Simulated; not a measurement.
# EuRbO2, PBE: a self-consistent calculation at fixed positions

Program: an electronic-structure code (development build), plane waves with its own PAW datasets. The cell matches entry 1534331 of the Crystallography Open Database, at 1.047 times its volume per atom.

## Input

Lengths are in Å, energies in eV and positions fractional. Keys for the starting density, mixing and convergence are left out.

```yaml
crystal:
  lattice:
    - [3.627276, 0.0, 0.0]
    - [-1.813638, 3.141321, 0.0]
    - [-1.813638, 1.047107, 6.610742]
  atoms:
    - { symbol: Eu, position: [0.5, 0.5, 0.5] }
    - { symbol: Rb, position: [0.0, 0.0, 0.0] }
    - { symbol: O, position: [0.22, 0.78, 0.66] }
    - { symbol: O, position: [0.78, 0.22, 0.34] }
kpoints:
  mp_grid: { grid: [6, 6, 3], shift: [0.5, 0.5, 0.5] }
magnetization:
  spin_polarized: false
scf:
  occupations: { method: fermi_dirac }
  lower_state_search: "off"
hamiltonian:
  pseudopotentials: { kind: paw }
  xc: pbe
basis:
  ecutwfc: 420
```

## Result

- Free energy: -13167.0230 eV per cell, -3291.7558 eV per atom (its zero depends on the PAW datasets)
- Energy extrapolated to zero smearing: -13166.6537 eV per cell
- Valence electrons: 38
- k-points at the start of the run: 33
- Spin: not polarised

Electrons near each atom are the smooth valence density's integral over a sphere (radii in Å: Eu 1.40, Rb 1.40, O 0.95). The spheres may overlap, only waves up to 11 Å⁻¹ are summed, and the values aren't ionic charges.

| Atom | Electrons |
|---|---|
| Eu 1 | 14.87 |
| Rb 2 | 7.48 |
| O 3 | 5.62 |
| O 4 | 5.62 |

Long-wave Fourier components of the smooth valence density, as its integral over the cell times exp(-iG·r), in electrons:

| h k l | d, Å | Re | Im |
|---|---|---|---|
| 0 0 1 | 6.611 | -13.6 | 0.00 |
| 0 0 2 | 3.305 | 10.9 | 0.00 |
| 0 1 0 | 3.103 | -3.76 | 0.00 |
| 1 0 0 | 3.103 | -3.76 | 0.00 |
| 1 -1 -1 | 3.103 | -3.76 | 0.00 |
| 0 1 1 | 2.995 | 5.26 | 0.00 |
| 1 0 -1 | 2.995 | 5.26 | 0.00 |
| 1 -1 0 | 2.995 | 5.26 | 0.00 |
| 0 1 -1 | 2.654 | 18.2 | 0.00 |
| 1 0 1 | 2.654 | 18.2 | 0.00 |
| 1 -1 -2 | 2.654 | 18.2 | 0.00 |
| 0 1 2 | 2.463 | 1.40 | 0.00 |
| 1 0 -2 | 2.463 | 1.40 | 0.00 |
| 1 -1 1 | 2.463 | 1.40 | 0.00 |

This state isn't known to be the ground state.
